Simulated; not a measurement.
# Hg6B2Tm2, r2SCAN: a self-consistent calculation at fixed positions

Program: an electronic-structure code (development build), plane waves with its own PAW datasets. The cell is a known structure type with other elements put in, at an estimated volume. It was generated, and needn't be a real material.

## Input

Lengths are in Å, energies in eV and positions fractional. Keys for the starting density, mixing and convergence are left out.

```yaml
crystal:
  lattice:
    - [2.55662685, 4.42820673, 0.0]
    - [-2.55662685, 4.42820673, 0.0]
    - [0.0, 0.0, 10.67528901]
  atoms:
    - { symbol: Hg, position: [0.148, 0.148, 0.25] }
    - { symbol: Hg, position: [0.852, 0.296, 0.75] }
    - { symbol: Hg, position: [0.704, 0.148, 0.25] }
    - { symbol: Hg, position: [0.852, 0.852, 0.75] }
    - { symbol: Hg, position: [0.148, 0.704, 0.25] }
    - { symbol: Hg, position: [0.296, 0.852, 0.75] }
    - { symbol: B, position: [0.3333, 0.3334, 0.25] }
    - { symbol: B, position: [0.6666, 0.6667, 0.75] }
    - { symbol: Tm, position: [0.0, 0.0, 0.0] }
    - { symbol: Tm, position: [0.0, 0.0, 0.5] }
kpoints:
  mp_grid: { grid: [4, 4, 2], shift: [0.0, 0.0, 0.0] }
magnetization:
  spin_polarized: false
scf:
  occupations: { method: fermi_dirac }
  lower_state_search: standard
hamiltonian:
  pseudopotentials: { kind: paw }
  xc: r2scan
basis:
  ecutwfc: 500
```

## Result

- Free energy: -109088.1856 eV per cell, -10908.8186 eV per atom (its zero depends on the PAW datasets)
- Energy extrapolated to zero smearing: -109087.8553 eV per cell
- Valence electrons: 172
- k-points at the start of the run: 14
- Spin: not polarised

Electrons near each atom are the smooth valence density's integral over a sphere (radii in Å: Hg 1.40, B 1.15, Tm 1.40). The spheres may overlap, only waves up to 11 Å⁻¹ are summed, and the values aren't ionic charges.

| Atom | Electrons |
|---|---|
| Hg 1 | 19.97 |
| Hg 2 | 19.97 |
| Hg 3 | 19.97 |
| Hg 4 | 19.97 |
| Hg 5 | 19.97 |
| Hg 6 | 19.97 |
| B 7 | 6.61 |
| B 8 | 6.61 |
| Tm 9 | 20.97 |
| Tm 10 | 20.97 |

Long-wave Fourier components of the smooth valence density, as its integral over the cell times exp(-iG·r), in electrons:

| h k l | d, Å | Re | Im |
|---|---|---|---|
| 0 0 2 | 5.338 | -67.2 | 0.00 |
| 0 1 0 | 4.428 | 64.3 | 0.00 |
| 1 0 0 | 4.428 | 64.3 | 0.00 |
| 1 1 0 | 4.428 | 64.3 | 0.00 |
| 0 1 1 | 4.090 | -23.3 | 0.00 |
| 0 1 -1 | 4.090 | 23.3 | 0.00 |
| 1 0 1 | 4.090 | -23.3 | 0.00 |
| 1 0 -1 | 4.090 | 23.3 | 0.00 |
| 1 1 1 | 4.090 | 23.3 | 0.00 |
| 1 1 -1 | 4.090 | -23.3 | 0.00 |
| 0 1 2 | 3.408 | 10.6 | 0.00 |
| 0 1 -2 | 3.408 | 10.6 | 0.00 |
| 1 0 2 | 3.408 | 10.6 | 0.00 |
| 1 0 -2 | 3.408 | 10.6 | 0.00 |

This state isn't known to be the ground state.
